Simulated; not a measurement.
# CrTl3, PBE: a self-consistent calculation at fixed positions

Program: an electronic-structure code (development build), plane waves with its own PAW datasets. The cell is a known structure type with other elements put in, then strained and with its atoms displaced. It was generated, and needn't be a real material.

## Input

Lengths are in Å, energies in eV and positions fractional. Keys for the starting density, mixing and convergence are left out.

```yaml
crystal:
  lattice:
    - [4.630969, -0.014864, -0.019172]
    - [-0.014864, 4.647168, 0.03721]
    - [-0.019172, 0.03721, 4.550048]
  atoms:
    - { symbol: Cr, position: [0.982697, 0.99348, 0.042222] }
    - { symbol: Tl, position: [0.022837, 0.511236, 0.51257] }
    - { symbol: Tl, position: [0.50105, 0.020869, 0.571163] }
    - { symbol: Tl, position: [0.484814, 0.445567, 0.954516] }
kpoints:
  mp_grid: { grid: [4, 4, 4], shift: [0.0, 0.5, 0.5] }
magnetization:
  spin_polarized: false
scf:
  occupations: { method: fermi_dirac }
  lower_state_search: "off"
hamiltonian:
  pseudopotentials: { kind: paw }
  xc: pbe
basis:
  ecutwfc: 420
```

## Result

- Free energy: -37705.6801 eV per cell, -9426.4200 eV per atom (its zero depends on the PAW datasets)
- Energy extrapolated to zero smearing: -37705.5229 eV per cell
- Valence electrons: 53
- k-points at the start of the run: 32
- Spin: not polarised

Electrons near each atom are the smooth valence density's integral over a sphere (radii in Å: Cr 1.40, Tl 1.40). The spheres may overlap, only waves up to 11 Å⁻¹ are summed, and the values aren't ionic charges.

| Atom | Electrons |
|---|---|
| Cr 1 | 12.78 |
| Tl 2 | 11.31 |
| Tl 3 | 11.37 |
| Tl 4 | 11.38 |

Long-wave Fourier components of the smooth valence density, as its integral over the cell times exp(-iG·r), in electrons:

| h k l | d, Å | Re | Im |
|---|---|---|---|
| 0 1 0 | 4.647 | 2.38 | -3.36 |
| 1 0 0 | 4.631 | 1.76 | -0.98 |
| 0 0 1 | 4.550 | 2.09 | 4.58 |
| 1 -1 0 | 3.290 | 2.09 | -1.55 |
| 0 1 1 | 3.277 | 4.62 | -3.63 |
| 1 1 0 | 3.270 | 1.70 | 7.27 |
| 1 0 -1 | 3.259 | 1.04 | 8.69 |
| 1 0 1 | 3.232 | 2.14 | -5.90 |
| 0 1 -1 | 3.225 | 2.22 | 0.26 |
| 1 -1 -1 | 2.688 | 24.5 | 3.06 |
| 1 1 1 | 2.662 | 23.7 | -2.06 |
| 1 1 -1 | 2.648 | 25.2 | 5.31 |
| 1 -1 1 | 2.644 | 25.7 | -4.18 |
| 0 2 0 | 2.323 | 21.1 | 1.74 |

This state isn't known to be the ground state.
